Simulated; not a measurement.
# Rb2Sb2O4B, r2SCANh: a self-consistent calculation at fixed positions

Program: an electronic-structure code (development build), plane waves with its own PAW datasets. The cell is a crystal's, with a point defect. It was generated, and needn't be a real material.

## Input

Lengths are in Å, energies in eV and positions fractional. Keys for the starting density, mixing and convergence are left out.

```yaml
crystal:
  lattice:
    - [4.007852, 4.838161, -0.011742]
    - [4.017789, -4.8464, -0.015414]
    - [2.934717, -0.004775, -4.676935]
  atoms:
    - { symbol: Rb, position: [0.659725, 0.341327, 0.771679] }
    - { symbol: Rb, position: [0.329373, 0.661406, 0.257392] }
    - { symbol: Sb, position: [0.098435, 0.907893, 0.739154] }
    - { symbol: Sb, position: [0.905368, 0.065774, 0.269455] }
    - { symbol: O, position: [0.782396, 0.886777, 0.6928] }
    - { symbol: O, position: [0.131496, 0.224896, 0.763248] }
    - { symbol: O, position: [0.238331, 0.12083, 0.299997] }
    - { symbol: O, position: [0.838344, 0.768287, 0.194945] }
    - { symbol: B, position: [0.521435, 0.030118, 0.480521] }
kpoints:
  mp_grid: { grid: [2, 2, 3], shift: [0, 0, 0] }
magnetization:
  spin_polarized: false
scf:
  occupations: { method: fermi_dirac }
hamiltonian:
  pseudopotentials: { kind: paw }
  xc: r2scanh
total_charge: -1
basis:
  ecutwfc: 500
```

## Result

The hybrid ran on the mesh above. Its free energy and density were then corrected to a 3×3×4 mesh, by adding the change that an r2SCAN run showed between the two meshes.

- Free energy: -21972.9000 eV per cell, -2441.4333 eV per atom (its zero depends on the PAW datasets)
- Valence electrons: 76
- k-points at the start of the run: 8
- Spin: not polarised

Electrons near each atom are the smooth valence density's integral over a sphere (radii in Å: Rb 1.40, Sb 1.40, O 0.95, B 1.15). The spheres may overlap, only waves up to 11 Å⁻¹ are summed, and the values aren't ionic charges.

| Atom | Electrons |
|---|---|
| Rb 1 | 7.50 |
| Rb 2 | 7.50 |
| Sb 3 | 13.40 |
| Sb 4 | 13.43 |
| O 5 | 5.76 |
| O 6 | 5.67 |
| O 7 | 5.70 |
| O 8 | 5.68 |
| B 9 | 2.49 |

Long-wave Fourier components of the smooth valence density, as its integral over the cell times exp(-iG·r), in electrons:

| h k l | d, Å | Re | Im |
|---|---|---|---|
| 0 1 0 | 5.560 | 26.6 | 1.16 |
| 1 0 0 | 5.553 | 19.2 | 0.37 |
| 1 -1 0 | 4.842 | 20.3 | -0.95 |
| 0 1 1 | 4.742 | -3.67 | 0.09 |
| 1 0 1 | 4.734 | 1.78 | 2.86 |
| 0 0 1 | 4.667 | -5.16 | -0.01 |
| 1 1 1 | 3.913 | 2.19 | 1.38 |
| 1 1 0 | 3.392 | 14.5 | 1.73 |
| 1 -1 -1 | 3.362 | -15.1 | -0.63 |
| 1 -1 1 | 3.359 | 15.0 | -2.51 |
| 0 2 1 | 3.047 | -33.0 | -0.80 |
| 2 0 1 | 3.040 | 30.1 | 1.73 |
| 0 1 -1 | 2.987 | -6.53 | 1.34 |
| 1 0 -1 | 2.987 | -1.03 | -0.13 |

This state isn't known to be the ground state.
